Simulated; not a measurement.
# S4Nb2Sn2, r2SCAN with spin-orbit coupling: a self-consistent calculation at fixed positions

Program: an electronic-structure code (development build), plane waves with its own PAW datasets. The cell is strained, with displaced atoms. It was generated, and needn't be a real material.

## Input

Lengths are in Å, energies in eV and positions fractional. Keys for the starting density, mixing and convergence are left out.

```yaml
crystal:
  lattice:
    - [3.16147, 0.033388, 0.031023]
    - [-1.55182, 2.936081, -0.018862]
    - [0.162116, -0.020218, 17.371937]
  atoms:
    - { symbol: S, position: [0.066308, 0.078201, 0.15855] }
    - { symbol: S, position: [0.081294, 0.067441, 0.665858] }
    - { symbol: S, position: [0.045619, 0.051598, 0.350578] }
    - { symbol: S, position: [0.05631, 0.919365, 0.834544] }
    - { symbol: Nb, position: [0.316781, 0.635183, 0.250042] }
    - { symbol: Nb, position: [0.737172, 0.327769, 0.743772] }
    - { symbol: Sn, position: [0.042863, 0.08326, 0.006299] }
    - { symbol: Sn, position: [0.060811, 0.041523, 0.505966] }
kpoints:
  mp_grid: { grid: [6, 6, 1], shift: [0.0, 0.5, 0.5] }
magnetization:
  noncollinear: true
  spin_orbit: true
scf:
  occupations: { method: cold, width: 0.268 }
hamiltonian:
  pseudopotentials: { kind: paw_fr }
  xc: r2scan
basis:
  ecutwfc: 500
```

## Result

- Free energy: -24801.0577 eV per cell, -3100.1322 eV per atom (its zero depends on the PAW datasets)
- Energy extrapolated to zero smearing: -24801.0615 eV per cell
- Valence electrons: 78
- k-points at the start of the run: 18
- Spin: spinor wavefunctions, with every site's spin moment under 0.01 μB

Electrons near each atom are the smooth valence density's integral over a sphere (radii in Å: S 1.32, Nb 1.40, Sn 1.40). The spheres may overlap, only waves up to 11 Å⁻¹ are summed, and the values aren't ionic charges.

| Atom | Electrons |
|---|---|
| S 1 | 5.59 |
| S 2 | 5.87 |
| S 3 | 5.43 |
| S 4 | 5.52 |
| Nb 5 | 11.43 |
| Nb 6 | 11.90 |
| Sn 7 | 12.11 |
| Sn 8 | 12.12 |

Long-wave Fourier components of the smooth valence density, as the integral over the cell of the density times exp(-iG·r), in electrons:

| h k l | d, Å | Re | Im |
|---|---|---|---|
| 0 0 1 | 17.369 | -0.76 | 0.43 |
| 0 0 2 | 8.685 | -7.17 | -2.63 |
| 0 0 3 | 5.790 | 1.05 | -2.10 |
| 0 0 4 | 4.342 | 28.7 | -1.07 |
| 0 0 5 | 3.474 | -0.64 | 0.51 |
| 0 1 0 | 2.952 | 16.4 | -8.87 |
| 0 1 -1 | 2.912 | -9.75 | -2.07 |
| 0 1 1 | 2.909 | 7.89 | 0.67 |
| 0 0 6 | 2.895 | 12.1 | -6.00 |
| 1 0 0 | 2.810 | 19.9 | -7.85 |
| 0 1 -2 | 2.797 | 20.4 | -3.52 |
| 0 1 2 | 2.793 | 14.4 | -4.92 |
| 1 0 1 | 2.781 | -11.2 | 2.68 |
| 1 0 -1 | 2.767 | 11.6 | -1.47 |

This state isn't known to be the ground state.
